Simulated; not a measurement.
# CsO2Cu3, LC-ωPBE: a self-consistent calculation at fixed positions

Program: an electronic-structure code (development build), plane waves with its own PAW datasets. The cell matches entry 1534985 of the Crystallography Open Database, at 1.044 times its volume per atom.

## Input

Lengths are in Å, energies in eV and positions fractional. Keys for the starting density, mixing and convergence are left out.

```yaml
crystal:
  lattice:
    - [5.32638359, 0.0, 0.0]
    - [-2.6631918, 4.61278008, 0.0]
    - [0.0, 0.0, 5.52117705]
  atoms:
    - { symbol: Cs, position: [0.0, 0.0, 0.5] }
    - { symbol: O, position: [0.3333, 0.6667, 0.19] }
    - { symbol: O, position: [0.6667, 0.3333, 0.81] }
    - { symbol: Cu, position: [0.5, 0.5, 0.0] }
    - { symbol: Cu, position: [0.5, 0.0, 0.0] }
    - { symbol: Cu, position: [0.0, 0.5, 0.0] }
kpoints:
  mp_grid: { grid: [2, 2, 1], shift: [0, 0, 0] }
magnetization:
  spin_polarized: false
scf:
  occupations: { method: fermi_dirac }
hamiltonian:
  pseudopotentials: { kind: paw }
  xc: lc_wpbe
basis:
  ecutwfc: 420
```

## Result

The hybrid ran on the mesh above. Its free energy and density were then corrected to a 4×4×3 mesh, by adding the change that a PBE run showed between the two meshes.

- Free energy: -26682.3303 eV per cell, -4447.0550 eV per atom (its zero depends on the PAW datasets)
- Valence electrons: 78
- k-points at the start of the run: 3
- Spin: not polarised

Electrons near each atom are the smooth valence density's integral over a sphere (radii in Å: Cs 1.40, O 0.95, Cu 1.40). The spheres may overlap, only waves up to 11 Å⁻¹ are summed, and the values aren't ionic charges.

| Atom | Electrons |
|---|---|
| Cs 1 | 6.71 |
| O 2 | 5.68 |
| O 3 | 5.68 |
| Cu 4 | 19.06 |
| Cu 5 | 19.06 |
| Cu 6 | 19.06 |

Long-wave Fourier components of the smooth valence density, as its integral over the cell times exp(-iG·r), in electrons:

| h k l | d, Å | Re | Im |
|---|---|---|---|
| 0 0 1 | 5.521 | 49.9 | 0.00 |
| 1 -1 0 | 4.613 | -16.8 | 0.00 |
| 0 1 0 | 4.613 | -16.8 | 0.00 |
| 1 0 0 | 4.613 | -16.8 | 0.00 |
| 1 -1 1 | 3.540 | -13.3 | 0.00 |
| 1 -1 -1 | 3.540 | -29.3 | 0.00 |
| 0 1 1 | 3.540 | -13.3 | 0.00 |
| 0 1 -1 | 3.540 | -29.3 | 0.00 |
| 1 0 1 | 3.540 | -29.3 | 0.00 |
| 1 0 -1 | 3.540 | -13.3 | 0.00 |
| 0 0 2 | 2.761 | 38.3 | 0.00 |
| 1 -2 0 | 2.663 | -3.32 | 0.00 |
| 2 -1 0 | 2.663 | -3.32 | 0.00 |
| 1 1 0 | 2.663 | -3.32 | 0.00 |

This state isn't known to be the ground state.
